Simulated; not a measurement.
# Cu2K2O4, r2SCAN: a self-consistent calculation at fixed positions

Program: an electronic-structure code (development build), plane waves with its own PAW datasets. The cell matches entry 1530993 of the Crystallography Open Database, at 1.001 times its volume per atom.

## Input

Lengths are in Å, energies in eV and positions fractional. Keys for the starting density, mixing and convergence are left out.

```yaml
crystal:
  lattice:
    - [2.18802146, 5.8508944, 0.0]
    - [2.18802146, -5.8508944, 0.0]
    - [0.0, 0.0, -5.4182913]
  atoms:
    - { symbol: Cu, position: [0.0059, 0.9941, 0.75] }
    - { symbol: Cu, position: [0.9941, 0.0059, 0.25] }
    - { symbol: K, position: [0.3005, 0.6995, 0.75] }
    - { symbol: K, position: [0.6995, 0.3005, 0.25] }
    - { symbol: O, position: [0.1049, 0.8951, 0.0] }
    - { symbol: O, position: [0.8951, 0.1049, 0.5] }
    - { symbol: O, position: [0.8951, 0.1049, 0.0] }
    - { symbol: O, position: [0.1049, 0.8951, 0.5] }
kpoints:
  mp_grid: { grid: [5, 5, 4], shift: [0.5, 0.5, 0.0] }
magnetization:
  spin_polarized: false
scf:
  occupations: { method: fermi_dirac }
hamiltonian:
  pseudopotentials: { kind: paw }
  xc: r2scan
basis:
  ecutwfc: 500
```

## Result

- Free energy: -18620.5281 eV per cell, -2327.5660 eV per atom (its zero depends on the PAW datasets)
- Energy extrapolated to zero smearing: -18620.5273 eV per cell
- Valence electrons: 80
- k-points at the start of the run: 27
- Spin: not polarised

Electrons near each atom are the smooth valence density's integral over a sphere (radii in Å: Cu 1.40, K 1.40, O 0.95). The spheres may overlap, only waves up to 11 Å⁻¹ are summed, and the values aren't ionic charges.

| Atom | Electrons |
|---|---|
| Cu 1 | 19.90 |
| Cu 2 | 19.90 |
| K 3 | 7.86 |
| K 4 | 7.86 |
| O 5 | 5.66 |
| O 6 | 5.66 |
| O 7 | 5.66 |
| O 8 | 5.66 |

Long-wave Fourier components of the smooth valence density, as its integral over the cell times exp(-iG·r), in electrons:

| h k l | d, Å | Re | Im |
|---|---|---|---|
| 1 -1 0 | 5.851 | 28.4 | 0.00 |
| 0 1 0 | 4.099 | 44.7 | 0.00 |
| 1 0 0 | 4.099 | 44.7 | 0.00 |
| 1 -1 1 | 3.975 | -5.05 | 0.00 |
| 1 -1 -1 | 3.975 | 5.05 | 0.00 |
| 0 1 1 | 3.269 | -11.5 | 0.00 |
| 0 1 -1 | 3.269 | 11.5 | 0.00 |
| 1 0 1 | 3.269 | 11.5 | 0.00 |
| 1 0 -1 | 3.269 | -11.5 | 0.00 |
| 2 -2 0 | 2.925 | 15.3 | 0.00 |
| 1 -2 0 | 2.912 | 29.1 | 0.00 |
| 2 -1 0 | 2.912 | 29.1 | 0.00 |
| 0 0 2 | 2.709 | -19.7 | 0.00 |
| 2 -2 1 | 2.574 | 12.2 | 0.00 |

This state isn't known to be the ground state.
